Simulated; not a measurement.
# Pb2Mn2Rh4, a composed functional: a self-consistent calculation at fixed positions

Program: an electronic-structure code (development build), plane waves with its own PAW datasets. The cell is strained, with displaced atoms. It was generated, and needn't be a real material.

## Input

Lengths are in Å, energies in eV and positions fractional. Keys for the starting density, mixing and convergence are left out.

```yaml
crystal:
  lattice:
    - [-3.15017, 0.003105, 3.145676]
    - [3.104885, 0.019049, 3.100392]
    - [0.015945, 6.207342, 0.022154]
  atoms:
    - { symbol: Pb, position: [0.010581, 0.008615, 0.491682] }
    - { symbol: Pb, position: [0.498944, 0.480187, 0.015663] }
    - { symbol: Mn, position: [0.009192, 0.978677, 0.990695] }
    - { symbol: Mn, position: [0.51362, 0.480894, 0.495445] }
    - { symbol: Rh, position: [0.023242, 0.4994, 0.267413] }
    - { symbol: Rh, position: [0.517899, 0.006146, 0.750337] }
    - { symbol: Rh, position: [0.046974, 0.515192, 0.750921] }
    - { symbol: Rh, position: [0.53082, 0.00516, 0.243365] }
kpoints:
  mp_grid: { grid: [3, 3, 2], shift: [0, 0, 0] }
magnetization:
  spin_polarized: false
scf:
  occupations: { method: fermi_dirac }
hamiltonian:
  pseudopotentials: { kind: paw }
  xc:
    exchange: pbe
    correlation: pbe
    exx: { coeff: 0.389, omega: 0.236 }
basis:
  ecutwfc: 420
```

## Result

The hybrid ran on the mesh above. Its free energy and density were then corrected to a 4×4×3 mesh, by adding the change that a PBE run showed between the two meshes.

- Free energy: -57237.8984 eV per cell, -7154.7373 eV per atom (its zero depends on the PAW datasets)
- Valence electrons: 126
- k-points at the start of the run: 10
- Spin: not polarised

Electrons near each atom are the smooth valence density's integral over a sphere (radii in Å: Pb 1.40, Mn 1.40, Rh 1.40). The spheres may overlap, only waves up to 11 Å⁻¹ are summed, and the values aren't ionic charges.

| Atom | Electrons |
|---|---|
| Pb 1 | 12.40 |
| Pb 2 | 12.40 |
| Mn 3 | 14.36 |
| Mn 4 | 14.41 |
| Rh 5 | 16.57 |
| Rh 6 | 16.44 |
| Rh 7 | 16.46 |
| Rh 8 | 16.57 |

Long-wave Fourier components of the smooth valence density, as its integral over the cell times exp(-iG·r), in electrons:

| h k l | d, Å | Re | Im |
|---|---|---|---|
| 0 0 1 | 6.207 | -0.97 | -1.28 |
| 1 0 0 | 4.452 | -0.40 | -2.22 |
| 0 1 0 | 4.388 | 0.08 | -1.36 |
| 1 0 1 | 3.620 | 6.16 | 0.10 |
| 1 0 -1 | 3.615 | 0.48 | -1.72 |
| 0 1 1 | 3.598 | 5.48 | 3.68 |
| 0 1 -1 | 3.568 | 8.34 | 0.91 |
| 1 -1 0 | 3.127 | -7.69 | 1.28 |
| 1 1 0 | 3.123 | -6.53 | 11.3 |
| 0 0 2 | 3.104 | -7.61 | 2.82 |
| 1 -1 -1 | 2.799 | 0.18 | 0.13 |
| 1 1 1 | 2.798 | -1.14 | 1.86 |
| 1 -1 1 | 2.787 | 0.88 | -1.48 |
| 1 1 -1 | 2.782 | 2.20 | 2.34 |

This state isn't known to be the ground state.
